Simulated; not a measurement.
# In6N6Ba2B12, r2SCAN: a self-consistent calculation at fixed positions

Program: an electronic-structure code (development build), plane waves with its own PAW datasets. The cell is a stack of two films. It was generated, and needn't be a real material.

## Input

Lengths are in Å, energies in eV and positions fractional. Keys for the starting density, mixing and convergence are left out.

```yaml
crystal:
  lattice:
    - [3.916111, 0.02265, -0.106296]
    - [-0.028921, -5.157066, -0.07266]
    - [-0.496592, 0.265841, 18.684918]
  atoms:
    - { symbol: In, position: [0.781497, 0.341583, 0.116249] }
    - { symbol: In, position: [0.280729, 0.33672, 0.285921] }
    - { symbol: In, position: [0.785225, 0.344361, 0.465504] }
    - { symbol: In, position: [0.288081, 0.848568, 0.056222] }
    - { symbol: In, position: [0.790341, 0.843753, 0.232039] }
    - { symbol: In, position: [0.284994, 0.837071, 0.407964] }
    - { symbol: "N", position: [0.791579, 0.731533, 0.113338] }
    - { symbol: "N", position: [0.296226, 0.727389, 0.288775] }
    - { symbol: "N", position: [0.783595, 0.721538, 0.463226] }
    - { symbol: "N", position: [0.285849, 0.229146, 0.057788] }
    - { symbol: "N", position: [0.771224, 0.222903, 0.231064] }
    - { symbol: "N", position: [0.296395, 0.218066, 0.402968] }
    - { symbol: Ba, position: [0.942374, 0.270564, 0.612651] }
    - { symbol: Ba, position: [0.911774, 0.255293, 0.829152] }
    - { symbol: B, position: [0.425757, 0.469812, 0.721752] }
    - { symbol: B, position: [0.412387, 0.47035, 0.939628] }
    - { symbol: B, position: [0.125677, 0.762589, 0.716874] }
    - { symbol: B, position: [0.12667, 0.767087, 0.938555] }
    - { symbol: B, position: [0.432387, 0.04525, 0.720303] }
    - { symbol: B, position: [0.421964, 0.048942, 0.938693] }
    - { symbol: B, position: [0.72539, 0.760018, 0.721561] }
    - { symbol: B, position: [0.70981, 0.775073, 0.941771] }
    - { symbol: B, position: [0.413918, 0.765331, 0.658942] }
    - { symbol: B, position: [0.447123, 0.751803, 0.875215] }
    - { symbol: B, position: [0.409266, 0.749883, 0.56373] }
    - { symbol: B, position: [0.409318, 0.769579, 0.781423] }
kpoints:
  mp_grid: { grid: [5, 4, 1], shift: [0.5, 0.5, 0.0] }
magnetization:
  spin_polarized: false
scf:
  occupations: { method: fermi_dirac }
  lower_state_search: "off"
hamiltonian:
  pseudopotentials: { kind: paw }
  xc: r2scan
basis:
  ecutwfc: 500
```

## Result

- Free energy: -49773.1692 eV per cell, -1914.3527 eV per atom (its zero depends on the PAW datasets)
- Energy extrapolated to zero smearing: -49773.0316 eV per cell
- Valence electrons: 164
- k-points at the start of the run: 10
- Spin: not polarised

Electrons near each atom are the smooth valence density's integral over a sphere (radii in Å: In 1.40, N 1.02, Ba 1.40, B 1.15). The spheres may overlap, only waves up to 11 Å⁻¹ are summed, and the values aren't ionic charges.

| Atom | Electrons |
|---|---|
| In 1 | 11.61 |
| In 2 | 11.61 |
| In 3 | 11.69 |
| In 4 | 11.72 |
| In 5 | 11.67 |
| In 6 | 11.65 |
| N 7 | 4.81 |
| N 8 | 4.82 |
| N 9 | 4.73 |
| N 10 | 4.74 |
| N 11 | 4.88 |
| N 12 | 4.82 |
| Ba 13 | 7.45 |
| Ba 14 | 7.43 |
| B 15 | 2.82 |
| B 16 | 2.58 |
| B 17 | 3.80 |
| B 18 | 3.27 |
| B 19 | 2.94 |
| B 20 | 2.76 |
| B 21 | 3.64 |
| B 22 | 3.36 |
| B 23 | 3.52 |
| B 24 | 3.39 |
| B 25 | 2.32 |
| B 26 | 3.52 |

Long-wave Fourier components of the smooth valence density, as its integral over the cell times exp(-iG·r), in electrons:

| h k l | d, Å | Re | Im |
|---|---|---|---|
| 0 0 1 | 18.659 | 0.18 | -27.3 |
| 0 0 2 | 9.329 | -2.40 | 0.25 |
| 0 0 3 | 6.220 | -1.58 | -16.3 |
| 0 1 0 | 5.155 | 0.95 | 3.04 |
| 0 1 -1 | 5.006 | 7.59 | 5.93 |
| 0 1 1 | 4.933 | 3.86 | 4.67 |
| 0 0 4 | 4.665 | 5.22 | 3.69 |
| 0 1 -2 | 4.568 | 2.16 | -0.50 |
| 0 1 2 | 4.458 | -2.83 | 2.39 |
| 0 1 -3 | 4.026 | 2.89 | 10.0 |
| 0 1 3 | 3.914 | 10.1 | 6.35 |
| 1 0 0 | 3.912 | -2.75 | -1.47 |
| 1 0 -1 | 3.871 | -3.16 | 0.76 |
| 1 0 1 | 3.788 | -1.45 | -0.68 |

This state isn't known to be the ground state.
